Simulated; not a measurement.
# Hg4Br4S4Cu4, a composed functional: a self-consistent calculation at fixed positions

Program: an electronic-structure code (development build), plane waves with its own PAW datasets. The cell is strained, with displaced atoms. It was generated, and needn't be a real material.

## Input

Lengths are in Å, energies in eV and positions fractional. Keys for the starting density, mixing and convergence are left out.

```yaml
crystal:
  lattice:
    - [10.268784, 0.119752, 0.055935]
    - [0.109879, 9.456956, -0.243789]
    - [0.023125, -0.109846, 4.206107]
  atoms:
    - { symbol: Hg, position: [0.235538, 0.223661, 0.526204] }
    - { symbol: Hg, position: [0.741772, 0.771365, 0.492668] }
    - { symbol: Br, position: [0.25756, 0.97123, 0.026118] }
    - { symbol: Br, position: [0.751419, 0.02926, 0.039298] }
    - { symbol: Hg, position: [0.510536, 0.494627, 0.507639] }
    - { symbol: Hg, position: [0.996693, 0.511707, 0.498185] }
    - { symbol: S, position: [0.486822, 0.242032, 0.508172] }
    - { symbol: S, position: [0.518121, 0.761929, 0.476371] }
    - { symbol: S, position: [0.982321, 0.751999, 0.483687] }
    - { symbol: S, position: [0.023587, 0.240144, 0.525757] }
    - { symbol: Br, position: [0.244925, 0.539609, 0.97918] }
    - { symbol: Br, position: [0.743542, 0.459014, 0.010995] }
    - { symbol: Cu, position: [0.562098, 0.210404, 0.01056] }
    - { symbol: Cu, position: [0.42962, 0.808688, 0.003697] }
    - { symbol: Cu, position: [0.084752, 0.785033, 0.026862] }
    - { symbol: Cu, position: [0.927807, 0.20528, 0.002175] }
kpoints:
  mp_grid: { grid: [2, 2, 4], shift: [0.5, 0.0, 0.0] }
magnetization:
  spin_polarized: false
scf:
  occupations: { method: fermi_dirac }
  lower_state_search: "off"
hamiltonian:
  pseudopotentials: { kind: paw }
  xc:
    exchange: { pbe: { weight: 1.0, kappa: 0.931, mu: 0.2222 } }
    correlation: pbe
basis:
  ecutwfc: 420
```

## Result

- Free energy: -96561.1626 eV per cell, -6035.0727 eV per atom (its zero depends on the PAW datasets)
- Energy extrapolated to zero smearing: -96561.1593 eV per cell
- Valence electrons: 208
- k-points at the start of the run: 8
- Spin: not polarised

Electrons near each atom are the smooth valence density's integral over a sphere (radii in Å: Hg 1.40, Br 1.40, S 1.32, Cu 1.40). The spheres may overlap, only waves up to 11 Å⁻¹ are summed, and the values aren't ionic charges.

| Atom | Electrons |
|---|---|
| Hg 1 | 18.68 |
| Hg 2 | 18.61 |
| Br 3 | 6.14 |
| Br 4 | 6.09 |
| Hg 5 | 18.52 |
| Hg 6 | 18.57 |
| S 7 | 5.40 |
| S 8 | 5.44 |
| S 9 | 5.48 |
| S 10 | 5.55 |
| Br 11 | 6.03 |
| Br 12 | 6.01 |
| Cu 13 | 18.49 |
| Cu 14 | 18.52 |
| Cu 15 | 18.38 |
| Cu 16 | 18.39 |

Long-wave Fourier components of the smooth valence density, as its integral over the cell times exp(-iG·r), in electrons:

| h k l | d, Å | Re | Im |
|---|---|---|---|
| 1 0 0 | 10.266 | -0.83 | -0.47 |
| 0 1 0 | 9.445 | -10.5 | 0.37 |
| 1 1 0 | 7.035 | -4.92 | -2.91 |
| 1 -1 0 | 6.870 | 0.14 | -3.00 |
| 2 0 0 | 5.133 | 38.7 | -7.30 |
| 0 2 0 | 4.723 | -54.5 | -0.94 |
| 2 1 0 | 4.556 | -22.8 | 0.94 |
| 2 -1 0 | 4.466 | -25.6 | 7.20 |
| 1 2 0 | 4.330 | 2.78 | -7.29 |
| 1 -2 0 | 4.252 | -6.48 | 11.6 |
| 0 0 1 | 4.202 | 5.93 | -3.76 |
| 0 1 -1 | 3.915 | 35.8 | 1.79 |
| 1 0 1 | 3.905 | 1.42 | -4.50 |
| 1 0 -1 | 3.873 | -5.36 | -2.10 |

This state isn't known to be the ground state.
